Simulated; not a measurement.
# OBC2H7, r2SCAN: a self-consistent calculation at fixed positions

Program: an electronic-structure code (development build), plane waves with its own PAW datasets. The system is an isolated atom, molecule or cluster in a periodic box.

## Input

Lengths are in Å, energies in eV and positions fractional. Keys for the starting density, mixing and convergence are left out.

```yaml
crystal:
  lattice:
    - [13.157974, 0.0, 0.0]
    - [0.0, 12.357567, 0.0]
    - [0.0, 0.0, 10.836731]
  atoms:
    - { symbol: O, position: [0.378436848, 0.611421421, 0.553211201] }
    - { symbol: B, position: [0.43909316, 0.530277419, 0.479831437] }
    - { symbol: C, position: [0.558231751, 0.517183783, 0.502468965] }
    - { symbol: C, position: [0.583813613, 0.397055397, 0.509749449] }
    - { symbol: H, position: [0.334047855, 0.64431567, 0.497726814] }
    - { symbol: H, position: [0.399066866, 0.47799523, 0.40560135] }
    - { symbol: H, position: [0.597922953, 0.552368499, 0.427684756] }
    - { symbol: H, position: [0.579971295, 0.557330703, 0.587237179] }
    - { symbol: H, position: [0.551517535, 0.35568433, 0.434985738] }
    - { symbol: H, position: [0.665952145, 0.387371447, 0.505474092] }
    - { symbol: H, position: [0.558401719, 0.366410088, 0.59439865] }
kpoints:
  mp_grid: { grid: [1, 1, 1], shift: [0.0, 0.0, 0.0] }
magnetization:
  spin_polarized: false
scf:
  occupations: { method: fermi_dirac }
  lower_state_search: "off"
hamiltonian:
  pseudopotentials: { kind: paw }
  xc: r2scan
basis:
  ecutwfc: 500
```

## Result

- Free energy: -1341.1659 eV per cell, -121.9242 eV per atom (its zero depends on the PAW datasets)
- Energy extrapolated to zero smearing: -1341.1659 eV per cell
- Valence electrons: 24
- k-points at the start of the run: 1
- Spin: not polarised

Electrons near each atom are the smooth valence density's integral over a sphere (radii in Å: O 0.95, B 1.15, C 1.06, H 0.66). The spheres may overlap, only waves up to 11 Å⁻¹ are summed, and the values aren't ionic charges.

| Atom | Electrons |
|---|---|
| O 1 | 5.93 |
| B 2 | 3.54 |
| C 3 | 4.67 |
| C 4 | 4.74 |
| H 5 | 1.15 |
| H 6 | 0.84 |
| H 7 | 0.91 |
| H 8 | 0.89 |
| H 9 | 0.94 |
| H 10 | 0.89 |
| H 11 | 0.94 |

Long-wave Fourier components of the smooth valence density, as its integral over the cell times exp(-iG·r), in electrons:

| h k l | d, Å | Re | Im |
|---|---|---|---|
| 1 0 0 | 13.158 | -19.2 | -0.70 |
| 0 1 0 | 12.358 | -19.7 | 1.59 |
| 0 0 1 | 10.837 | -22.1 | 1.71 |
| 1 1 0 | 9.008 | 20.9 | -0.44 |
| 1 -1 0 | 9.008 | 10.9 | 1.10 |
| 1 0 1 | 8.365 | 18.4 | -0.66 |
| 1 0 -1 | 8.365 | 17.0 | 1.73 |
| 0 1 1 | 8.148 | 16.9 | -2.55 |
| 0 1 -1 | 8.148 | 19.2 | -0.34 |
| 1 1 1 | 6.927 | -18.9 | 2.31 |
| 1 1 -1 | 6.927 | -19.7 | -1.28 |
| 1 -1 1 | 6.927 | -11.2 | -1.20 |
| 1 -1 -1 | 6.927 | -8.73 | -0.61 |
| 2 0 0 | 6.579 | 8.12 | -0.04 |

This state isn't known to be the ground state.
